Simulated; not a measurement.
# HfF6Rb2, r2SCAN: a self-consistent calculation at fixed positions

Program: an electronic-structure code (development build), plane waves with its own PAW datasets. The cell matches entry 1534288 of the Crystallography Open Database, at 1.028 times its volume per atom.

## Input

Lengths are in Å, energies in eV and positions fractional. Keys for the starting density, mixing and convergence are left out.

```yaml
crystal:
  lattice:
    - [6.189952, 0.0, 0.0]
    - [-3.094976, 5.360656, 0.0]
    - [0.0, 0.0, 4.858921]
  atoms:
    - { symbol: Hf, position: [0.0, 0.0, 0.0] }
    - { symbol: F, position: [0.167, 0.833, 0.206] }
    - { symbol: F, position: [0.167, 0.334, 0.206] }
    - { symbol: F, position: [0.666, 0.833, 0.206] }
    - { symbol: F, position: [0.833, 0.167, 0.794] }
    - { symbol: F, position: [0.334, 0.167, 0.794] }
    - { symbol: F, position: [0.833, 0.666, 0.794] }
    - { symbol: Rb, position: [0.3333, 0.6667, 0.691] }
    - { symbol: Rb, position: [0.6667, 0.3333, 0.309] }
kpoints:
  mp_grid: { grid: [4, 4, 4], shift: [0.0, 0.0, 0.0] }
magnetization:
  spin_polarized: false
scf:
  occupations: { method: fermi_dirac, width: 0.0532 }
  lower_state_search: "off"
hamiltonian:
  pseudopotentials: { kind: paw }
  xc: r2scan
basis:
  ecutwfc: 500
```

## Result

- Free energy: -27163.0903 eV per cell, -3018.1211 eV per atom (its zero depends on the PAW datasets)
- Energy extrapolated to zero smearing: -27163.0903 eV per cell
- Valence electrons: 86
- k-points at the start of the run: 24
- Spin: not polarised

Electrons near each atom are the smooth valence density's integral over a sphere (radii in Å: Hf 1.40, F 0.96, Rb 1.40). The spheres may overlap, only waves up to 11 Å⁻¹ are summed, and the values aren't ionic charges.

| Atom | Electrons |
|---|---|
| Hf 1 | 24.20 |
| F 2 | 6.74 |
| F 3 | 6.74 |
| F 4 | 6.74 |
| F 5 | 6.74 |
| F 6 | 6.74 |
| F 7 | 6.74 |
| Rb 8 | 7.45 |
| Rb 9 | 7.45 |

Long-wave Fourier components of the smooth valence density, as its integral over the cell times exp(-iG·r), in electrons:

| h k l | d, Å | Re | Im |
|---|---|---|---|
| 1 0 0 | 5.361 | 21.8 | 0.00 |
| 0 1 0 | 5.361 | 21.8 | 0.00 |
| 1 -1 0 | 5.361 | 21.8 | 0.00 |
| 0 0 1 | 4.859 | 27.5 | 0.00 |
| 1 0 1 | 3.600 | 20.7 | 0.00 |
| 1 0 -1 | 3.600 | 24.4 | 0.00 |
| 0 1 1 | 3.600 | 24.4 | 0.00 |
| 0 1 -1 | 3.600 | 20.7 | 0.00 |
| 1 -1 1 | 3.600 | 24.4 | 0.00 |
| 1 -1 -1 | 3.600 | 20.7 | 0.00 |
| 1 1 0 | 3.095 | 15.0 | 0.00 |
| 2 -1 0 | 3.095 | 15.0 | 0.00 |
| 1 -2 0 | 3.095 | 15.0 | 0.00 |
| 2 0 0 | 2.680 | -3.13 | 0.00 |

This state isn't known to be the ground state.
